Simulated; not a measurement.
# Cl2Ag5S4P, a composed functional +U: a self-consistent calculation at fixed positions

Program: an electronic-structure code (development build), plane waves with its own PAW datasets. The cell matches entry 1509917 of the Crystallography Open Database, at 1.004 times its volume per atom.

## Input

Lengths are in Å, energies in eV and positions fractional. Keys for the starting density, mixing and convergence are left out.

```yaml
crystal:
  lattice:
    - [-7.419181, 0.0, 0.0]
    - [0.0, 0.0, 6.266599]
    - [0.0, 5.579156, 3.1333]
  atoms:
    - { symbol: Cl, position: [0.5, 0.29, 0.6536] }
    - { symbol: Cl, position: [0.5, 0.9436, 0.3464] }
    - { symbol: Ag, position: [0.7792, 0.68167, 0.38202] }
    - { symbol: Ag, position: [0.2208, 0.06369, 0.61798] }
    - { symbol: Ag, position: [0.2208, 0.68167, 0.38202] }
    - { symbol: Ag, position: [0.7792, 0.06369, 0.61798] }
    - { symbol: S, position: [0.0, 0.11184, 0.29612] }
    - { symbol: S, position: [0.0, 0.40796, 0.70388] }
    - { symbol: Ag, position: [0.5, 0.40207, 0.0] }
    - { symbol: S, position: [0.7723, 0.6499, 0.0] }
    - { symbol: S, position: [0.2277, 0.6499, 0.0] }
    - { symbol: P, position: [0.0, 0.4602, 0.0] }
kpoints:
  mp_grid: { grid: [3, 4, 3], shift: [0.0, 0.5, 0.5] }
magnetization:
  spin_polarized: false
scf:
  occupations: { method: cold, width: 0.2814 }
  lower_state_search: "off"
hamiltonian:
  pseudopotentials: { kind: paw }
  xc: { exchange: r2scan, correlation: pbesol }
  hubbard:
    projectors: all-electron-ortho-atomic
    sites: [{ species: P, l: p, u_eff: 3.6 }]
basis:
  ecutwfc: 500
```

## Result

- Free energy: -44633.8466 eV per cell, -3719.4872 eV per atom (its zero depends on the PAW datasets)
- Energy extrapolated to zero smearing: -44633.8466 eV per cell
- Valence electrons: 138
- k-points at the start of the run: 12
- Spin: not polarised

Electrons near each atom are the smooth valence density's integral over a sphere (radii in Å: Cl 1.28, Ag 1.40, S 1.32, P 1.39). The spheres may overlap, only waves up to 11 Å⁻¹ are summed, and the values aren't ionic charges.

| Atom | Electrons |
|---|---|
| Cl 1 | 6.27 |
| Cl 2 | 6.27 |
| Ag 3 | 17.97 |
| Ag 4 | 17.97 |
| Ag 5 | 17.97 |
| Ag 6 | 17.97 |
| S 7 | 5.51 |
| S 8 | 5.51 |
| Ag 9 | 17.96 |
| S 10 | 5.54 |
| S 11 | 5.54 |
| P 12 | 5.41 |

Eigenvalues of the Hubbard occupation matrices (for one spin):

- P 12 3p: 0.46 0.46 0.47

Long-wave Fourier components of the smooth valence density, as its integral over the cell times exp(-iG·r), in electrons:

| h k l | d, Å | Re | Im |
|---|---|---|---|
| 1 0 0 | 7.419 | -1.29 | 0.00 |
| 0 0 1 | 5.579 | -28.8 | 0.00 |
| 0 1 1 | 5.464 | -2.06 | 5.18 |
| 0 1 0 | 5.464 | -2.06 | 5.18 |
| 1 0 1 | 4.459 | -16.3 | 0.00 |
| 1 0 -1 | 4.459 | -16.3 | 0.00 |
| 1 1 0 | 4.400 | 8.25 | 10.4 |
| 1 1 1 | 4.400 | 8.25 | 10.4 |
| 1 -1 0 | 4.400 | 8.25 | -10.4 |
| 1 -1 -1 | 4.400 | 8.25 | -10.4 |
| 2 0 0 | 3.710 | -27.7 | 0.00 |
| 0 1 2 | 3.199 | -54.2 | -26.9 |
| 0 1 -1 | 3.199 | -54.2 | -26.9 |
| 0 2 1 | 3.133 | -2.08 | 53.3 |

This state isn't known to be the ground state.
